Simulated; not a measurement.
# Cu2F4, r2SCAN: a self-consistent calculation at fixed positions

Program: an electronic-structure code (development build), plane waves with its own PAW datasets. The cell is a known structure type with other elements put in, at an estimated volume. It was generated, and needn't be a real material.

## Input

Lengths are in Å, energies in eV and positions fractional. Keys for the starting density, mixing and convergence are left out.

```yaml
crystal:
  lattice:
    - [4.77861801, 0.0, 0.0]
    - [0.0, 4.77861801, 0.0]
    - [0.0, 0.0, 3.14123256]
  atoms:
    - { symbol: Cu, position: [0.0, 0.0, 0.0], spin: 1.0 }
    - { symbol: Cu, position: [0.5, 0.5, 0.5], spin: 1.0 }
    - { symbol: F, position: [0.304, 0.304, 0.0] }
    - { symbol: F, position: [0.696, 0.696, 0.0] }
    - { symbol: F, position: [0.804, 0.196, 0.5] }
    - { symbol: F, position: [0.196, 0.804, 0.5] }
kpoints:
  mp_grid: { grid: [4, 4, 6], shift: [0.0, 0.0, 0.0] }
magnetization:
  spin_polarized: true
scf:
  occupations: { method: fermi_dirac, width: 0.0335 }
hamiltonian:
  pseudopotentials: { kind: paw }
  xc: r2scan
basis:
  ecutwfc: 500
```

## Result

- Free energy: -16500.4354 eV per cell, -2750.0726 eV per atom (its zero depends on the PAW datasets)
- Energy extrapolated to zero smearing: -16500.4311 eV per cell
- Valence electrons: 66
- k-points at the start of the run: 24
- Spin: collinear
- Total spin moment of the cell: about 2.0 μB

Electrons near each atom are the smooth valence density's integral over a sphere (radii in Å: Cu 1.40, F 0.96). The spheres may overlap, only waves up to 11 Å⁻¹ are summed, and the values aren't ionic charges. The spin moments are the program's own, from other spheres that don't overlap.

| Atom | Electrons | Spin moment, μB |
|---|---|---|
| Cu 1 | 18.48 | 0.77 |
| Cu 2 | 18.48 | 0.77 |
| F 3 | 6.74 | 0.12 |
| F 4 | 6.74 | 0.12 |
| F 5 | 6.74 | 0.12 |
| F 6 | 6.74 | 0.12 |

Long-wave Fourier components of the smooth valence density, as its integral over the cell times exp(-iG·r), in electrons:

| h k l | d, Å | Re | Im |
|---|---|---|---|
| 1 1 0 | 3.379 | 32.6 | 0.00 |
| 1 -1 0 | 3.379 | 32.6 | 0.00 |
| 0 1 1 | 2.625 | 20.3 | 0.00 |
| 0 1 -1 | 2.625 | 20.3 | 0.00 |
| 1 0 1 | 2.625 | 20.3 | 0.00 |
| 1 0 -1 | 2.625 | 20.3 | 0.00 |
| 0 2 0 | 2.389 | 11.1 | 0.00 |
| 2 0 0 | 2.389 | 11.1 | 0.00 |
| 1 1 1 | 2.301 | -16.3 | 0.00 |
| 1 1 -1 | 2.301 | -16.3 | 0.00 |
| 1 -1 1 | 2.301 | 16.3 | 0.00 |
| 1 -1 -1 | 2.301 | 16.3 | 0.00 |
| 1 2 0 | 2.137 | 10.1 | 0.00 |
| 1 -2 0 | 2.137 | -10.1 | 0.00 |

This state isn't known to be the ground state.
